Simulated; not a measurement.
# NiP, r2SCAN +U: a self-consistent calculation at fixed positions

Program: an electronic-structure code (development build), plane waves with its own PAW datasets. The cell is a known structure type with other elements put in, at an estimated volume. It was generated, and needn't be a real material.

## Input

Lengths are in Å, energies in eV and positions fractional. Keys for the starting density, mixing and convergence are left out.

```yaml
crystal:
  lattice:
    - [0.0, 2.72254608, 2.72254608]
    - [2.72254608, 0.0, 2.72254608]
    - [2.72254608, 2.72254608, 0.0]
  atoms:
    - { symbol: Ni, position: [0.0, 0.0, 0.0], spin: 2.0 }
    - { symbol: P, position: [0.25, 0.25, 0.25] }
kpoints:
  mp_grid: { grid: [6, 6, 6], shift: [0.0, 0.0, 0.0] }
magnetization:
  spin_polarized: true
scf:
  occupations: { method: fermi_dirac, width: 0.0211 }
hamiltonian:
  pseudopotentials: { kind: paw }
  xc: r2scan
  hubbard:
    sites: [{ species: Ni, l: d, u_eff: 1.81 }]
    projectors: all-electron-ortho-atomic
basis:
  ecutwfc: 500
```

## Result

- Free energy: -6603.1382 eV per cell, -3301.5691 eV per atom (its zero depends on the PAW datasets)
- Energy extrapolated to zero smearing: -6603.1372 eV per cell
- Valence electrons: 23
- k-points at the start of the run: 16
- Spin: collinear, with every site's spin moment under 0.01 μB

Electrons near each atom are the smooth valence density's integral over a sphere (radii in Å: Ni 1.38, P 1.39). The spheres may overlap, only waves up to 11 Å⁻¹ are summed, and the values aren't ionic charges.

| Atom | Electrons |
|---|---|
| Ni 1 | 17.56 |
| P 2 | 4.33 |

Eigenvalues of the Hubbard occupation matrices (spin up; spin down):

- Ni 1 3d: 0.84 0.84 0.84 0.95 0.95; 0.84 0.84 0.84 0.95 0.95

Long-wave Fourier components of the smooth valence density, as its integral over the cell times exp(-iG·r), in electrons:

| h k l | d, Å | Re | Im |
|---|---|---|---|
| 0 0 1 | 3.144 | 13.9 | -1.86 |
| 0 1 0 | 3.144 | 13.9 | -1.86 |
| 1 0 0 | 3.144 | 13.9 | -1.86 |
| 1 1 1 | 3.144 | 13.9 | 1.86 |
| 0 1 1 | 2.723 | 11.6 | 0.00 |
| 1 0 1 | 2.723 | 11.6 | 0.00 |
| 1 1 0 | 2.723 | 11.6 | 0.00 |
| 0 1 -1 | 1.925 | 10.4 | 0.00 |
| 1 0 -1 | 1.925 | 10.4 | 0.00 |
| 1 1 2 | 1.925 | 10.4 | 0.00 |
| 1 2 1 | 1.925 | 10.4 | 0.00 |
| 1 -1 0 | 1.925 | 10.4 | 0.00 |
| 2 1 1 | 1.925 | 10.4 | 0.00 |
| 0 1 2 | 1.642 | 8.69 | -0.13 |

This state isn't known to be the ground state.
